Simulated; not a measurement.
# As2Th, a composed functional: a self-consistent calculation at fixed positions

Program: an electronic-structure code (development build), plane waves with its own PAW datasets. The cell is a known structure type with other elements put in, at an estimated volume. It was generated, and needn't be a real material.

## Input

Lengths are in Å, energies in eV and positions fractional. Keys for the starting density, mixing and convergence are left out.

```yaml
crystal:
  lattice:
    - [0.0, 0.0, 4.554831]
    - [3.229076, 0.0, 0.0]
    - [1.614538, 4.875894, -2.277415]
  atoms:
    - { symbol: As, position: [0.337, 0.663, 0.674] }
    - { symbol: As, position: [0.663, 0.337, 0.326] }
    - { symbol: Th, position: [0.0, 0.0, 0.0] }
kpoints:
  mp_grid: { grid: [3, 4, 2], shift: [0, 0, 0] }
magnetization:
  spin_polarized: false
scf:
  occupations: { method: fermi_dirac, width: 0.0224 }
hamiltonian:
  pseudopotentials: { kind: paw }
  xc: { exchange: pbesol, correlation: pbesol, exx: { coeff: 0.113 } }
basis:
  ecutwfc: 420
```

## Result

The hybrid ran on the mesh above. Its free energy and density were then corrected to a 4×6×4 mesh, by adding the change that a PBEsol run showed between the two meshes.

- Free energy: -22717.3166 eV per cell, -7572.4389 eV per atom (its zero depends on the PAW datasets)
- Valence electrons: 42
- k-points at the start of the run: 14
- Spin: not polarised

Electrons near each atom are the smooth valence density's integral over a sphere (radii in Å: As 1.40, Th 1.40). The spheres may overlap, only waves up to 11 Å⁻¹ are summed, and the values aren't ionic charges.

| Atom | Electrons |
|---|---|
| As 1 | 13.89 |
| As 2 | 13.89 |
| Th 3 | 8.57 |

Long-wave Fourier components of the smooth valence density, as its integral over the cell times exp(-iG·r), in electrons:

| h k l | d, Å | Re | Im |
|---|---|---|---|
| 0 0 1 | 4.876 | -4.12 | 0.00 |
| 1 0 0 | 4.127 | -6.09 | 0.00 |
| 1 0 -1 | 4.127 | -6.09 | 0.00 |
| 0 1 0 | 3.065 | -6.75 | 0.00 |
| 0 1 1 | 3.065 | -6.76 | 0.00 |
| 1 0 1 | 2.646 | 21.1 | 0.00 |
| 1 0 -2 | 2.646 | 21.1 | 0.00 |
| 1 1 0 | 2.634 | 21.0 | 0.00 |
| 1 -1 -1 | 2.634 | 21.0 | 0.00 |
| 0 0 2 | 2.438 | -7.68 | 0.00 |
| 1 1 1 | 2.318 | -5.70 | 0.00 |
| 1 1 -1 | 2.318 | -5.68 | 0.00 |
| 1 -1 0 | 2.318 | -5.68 | 0.00 |
| 1 -1 -2 | 2.318 | -5.70 | 0.00 |

This state isn't known to be the ground state.
